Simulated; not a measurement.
# CsCd4As3, PBE: a self-consistent calculation at fixed positions

Program: an electronic-structure code (development build), plane waves with its own PAW datasets. The cell is a slab in vacuum. It was generated, and needn't be a real material.

## Input

Lengths are in Å, energies in eV and positions fractional. Keys for the starting density, mixing and convergence are left out.

```yaml
crystal:
  lattice:
    - [11.115556, 0.0, 0.0]
    - [0.03543, 4.620065, 0.0]
    - [0.0, 0.0, 12.436546]
  atoms:
    - { symbol: Cs, position: [0.484051, 0.980924, 0.099132] }
    - { symbol: Cd, position: [0.153181, 0.980822, 0.280632] }
    - { symbol: Cd, position: [0.166972, 0.510653, 0.084803] }
    - { symbol: Cd, position: [0.837812, 0.017243, 0.282055] }
    - { symbol: Cd, position: [0.833938, 0.489841, 0.089756] }
    - { symbol: As, position: [0.263626, 0.475711, 0.298711] }
    - { symbol: As, position: [0.705463, 0.543433, 0.265511] }
    - { symbol: As, position: [0.97122, 0.059128, 0.0864] }
kpoints:
  mp_grid: { grid: [2, 4, 1], shift: [0.5, 0.0, 0.0] }
magnetization:
  spin_polarized: false
scf:
  occupations: { method: fermi_dirac }
  lower_state_search: "off"
hamiltonian:
  pseudopotentials: { kind: paw }
  xc: pbe
basis:
  ecutwfc: 420
```

## Result

- Free energy: -53255.6389 eV per cell, -6656.9549 eV per atom (its zero depends on the PAW datasets)
- Energy extrapolated to zero smearing: -53255.5978 eV per cell
- Valence electrons: 134
- k-points at the start of the run: 4
- Spin: not polarised

Electrons near each atom are the smooth valence density's integral over a sphere (radii in Å: Cs 1.40, Cd 1.40, As 1.40). The spheres may overlap, only waves up to 11 Å⁻¹ are summed, and the values aren't ionic charges.

| Atom | Electrons |
|---|---|
| Cs 1 | 6.67 |
| Cd 2 | 18.70 |
| Cd 3 | 18.57 |
| Cd 4 | 18.65 |
| Cd 5 | 18.75 |
| As 6 | 13.87 |
| As 7 | 13.89 |
| As 8 | 13.90 |

Long-wave Fourier components of the smooth valence density, as its integral over the cell times exp(-iG·r), in electrons:

| h k l | d, Å | Re | Im |
|---|---|---|---|
| 0 0 1 | 12.437 | 38.8 | -99.4 |
| 1 0 0 | 11.115 | 41.6 | 1.86 |
| 1 0 1 | 8.288 | 20.8 | -23.7 |
| 1 0 -1 | 8.288 | 17.0 | 31.6 |
| 0 0 2 | 6.218 | -32.9 | -26.1 |
| 2 0 0 | 5.558 | -37.2 | 0.40 |
| 1 0 2 | 5.427 | 5.49 | -17.2 |
| 1 0 -2 | 5.427 | -7.54 | 13.1 |
| 2 0 1 | 5.074 | 5.85 | 40.4 |
| 2 0 -1 | 5.074 | 9.97 | -31.0 |
| 0 1 0 | 4.620 | -7.73 | -2.15 |
| 0 1 1 | 4.331 | -15.4 | -3.16 |
| 0 1 -1 | 4.331 | -15.0 | -2.93 |
| 1 1 0 | 4.278 | 12.6 | -2.68 |

This state isn't known to be the ground state.
